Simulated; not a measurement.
# O20Na10Tl10, a composed functional: a self-consistent calculation at fixed positions

Program: an electronic-structure code (development build), plane waves with its own PAW datasets. The cell is a slab in vacuum. It was generated, and needn't be a real material.

## Input

Lengths are in Å, energies in eV and positions fractional. Keys for the starting density, mixing and convergence are left out.

```yaml
crystal:
  lattice:
    - [3.418556, 0.0, 0.0]
    - [-1.722664, 5.802888, 0.0]
    - [0.0, 0.0, 45.62363096]
  atoms:
    - { symbol: O, position: [0.452345, 0.719501, 0.20383337] }
    - { symbol: O, position: [0.849119, 0.652049, 0.26427506] }
    - { symbol: O, position: [0.289047, 0.554327, 0.32978827] }
    - { symbol: O, position: [0.733783, 0.472136, 0.39685692] }
    - { symbol: O, position: [0.236546, 0.376311, 0.46209103] }
    - { symbol: O, position: [0.645394, 0.304423, 0.52529584] }
    - { symbol: O, position: [0.089635, 0.23264, 0.58617399] }
    - { symbol: O, position: [0.572318, 0.156564, 0.65273836] }
    - { symbol: O, position: [0.040818, 0.084351, 0.7187089] }
    - { symbol: O, position: [0.499324, 0.000878, 0.77882541] }
    - { symbol: O, position: [0.170385, 0.184453, 0.23585877] }
    - { symbol: O, position: [0.600215, 0.095215, 0.30191016] }
    - { symbol: O, position: [0.01392, 0.030773, 0.36717122] }
    - { symbol: O, position: [0.476214, 0.918411, 0.42698864] }
    - { symbol: O, position: [0.95872, 0.854726, 0.49262879] }
    - { symbol: O, position: [0.332914, 0.76653, 0.55379821] }
    - { symbol: O, position: [0.874556, 0.709838, 0.62126681] }
    - { symbol: O, position: [0.314841, 0.611604, 0.68668611] }
    - { symbol: O, position: [0.710103, 0.535123, 0.75366695] }
    - { symbol: O, position: [0.164399, 0.475581, 0.81369304] }
    - { symbol: Na, position: [0.782807, 0.442895, 0.21865057] }
    - { symbol: Na, position: [0.229177, 0.358654, 0.28565489] }
    - { symbol: Na, position: [0.629463, 0.286648, 0.3490388] }
    - { symbol: Na, position: [0.151625, 0.2141, 0.41199408] }
    - { symbol: Na, position: [0.554132, 0.132856, 0.47743685] }
    - { symbol: Na, position: [0.076889, 0.038762, 0.54136592] }
    - { symbol: Na, position: [0.460187, 0.959937, 0.60486025] }
    - { symbol: Na, position: [0.911231, 0.865341, 0.66870585] }
    - { symbol: Na, position: [0.399655, 0.826887, 0.73298182] }
    - { symbol: Na, position: [0.81606, 0.714302, 0.79922536] }
    - { symbol: Tl, position: [0.03468, 0.015965, 0.18630696] }
    - { symbol: Tl, position: [0.533923, 0.90153, 0.25154542] }
    - { symbol: Tl, position: [0.91032, 0.824378, 0.31483369] }
    - { symbol: Tl, position: [0.422283, 0.735784, 0.37977827] }
    - { symbol: Tl, position: [0.863351, 0.685963, 0.44441333] }
    - { symbol: Tl, position: [0.276388, 0.583819, 0.50872408] }
    - { symbol: Tl, position: [0.736678, 0.524775, 0.57409991] }
    - { symbol: Tl, position: [0.209295, 0.432237, 0.63895581] }
    - { symbol: Tl, position: [0.666203, 0.352479, 0.70247623] }
    - { symbol: Tl, position: [0.092402, 0.269818, 0.76922666] }
kpoints:
  mp_grid: { grid: [6, 3, 1], shift: [0.0, 0.5, 0.0] }
magnetization:
  spin_polarized: false
scf:
  occupations: { method: fermi_dirac, width: 0.1015 }
  lower_state_search: "off"
hamiltonian:
  pseudopotentials: { kind: paw }
  xc: { exchange: r2scan, correlation: pbesol }
efield:
  axis: 3
  dipole_correction: true
basis:
  ecutwfc: 500
```

## Result

- Free energy: -141019.8457 eV per cell, -3525.4961 eV per atom (its zero depends on the PAW datasets)
- Energy extrapolated to zero smearing: -141019.6209 eV per cell
- Valence electrons: 340
- k-points at the start of the run: 10
- Spin: not polarised

Electrons near each atom are the smooth valence density's integral over a sphere (radii in Å: O 0.95, Na 1.40, Tl 1.40). The spheres may overlap, only waves up to 11 Å⁻¹ are summed, and the values aren't ionic charges.

| Atom | Electrons |
|---|---|
| O 1 | 5.51 |
| O 2 | 5.58 |
| O 3 | 5.54 |
| O 4 | 5.56 |
| O 5 | 5.52 |
| O 6 | 5.53 |
| O 7 | 5.51 |
| O 8 | 5.52 |
| O 9 | 5.53 |
| O 10 | 5.50 |
| O 11 | 5.54 |
| O 12 | 5.56 |
| O 13 | 5.53 |
| O 14 | 5.57 |
| O 15 | 5.55 |
| O 16 | 5.58 |
| O 17 | 5.55 |
| O 18 | 5.57 |
| O 19 | 5.52 |
| O 20 | 5.36 |
| Na 21 | 8.35 |
| Na 22 | 8.36 |
| Na 23 | 8.38 |
| Na 24 | 8.41 |
| Na 25 | 8.44 |
| Na 26 | 8.49 |
| Na 27 | 8.37 |
| Na 28 | 8.37 |
| Na 29 | 8.39 |
| Na 30 | 8.37 |
| Tl 31 | 11.15 |
| Tl 32 | 11.12 |
| Tl 33 | 11.08 |
| Tl 34 | 11.08 |
| Tl 35 | 11.08 |
| Tl 36 | 11.08 |
| Tl 37 | 11.06 |
| Tl 38 | 11.05 |
| Tl 39 | 11.06 |
| Tl 40 | 11.08 |

Long-wave Fourier components of the smooth valence density, as its integral over the cell times exp(-iG·r), in electrons:

| h k l | d, Å | Re | Im |
|---|---|---|---|
| 0 0 1 | 45.624 | -151 | -3.27 |
| 0 0 2 | 22.812 | -64.9 | -2.23 |
| 0 0 3 | 15.208 | 10.4 | 0.40 |
| 0 0 4 | 11.406 | 39.8 | 2.45 |
| 0 0 5 | 9.125 | 20.9 | 3.01 |
| 0 0 6 | 7.604 | -10.3 | -1.52 |
| 0 0 7 | 6.518 | -23.2 | -1.24 |
| 0 1 0 | 5.803 | -4.53 | 9.97 |
| 0 1 1 | 5.756 | 14.8 | -22.2 |
| 0 1 -1 | 5.756 | -0.91 | 12.2 |
| 0 0 8 | 5.703 | -8.52 | -4.80 |
| 0 1 2 | 5.624 | -10.4 | -1.84 |
| 0 1 -2 | 5.624 | -0.13 | 5.63 |
| 0 1 3 | 5.422 | -5.35 | -0.57 |

This state isn't known to be the ground state.
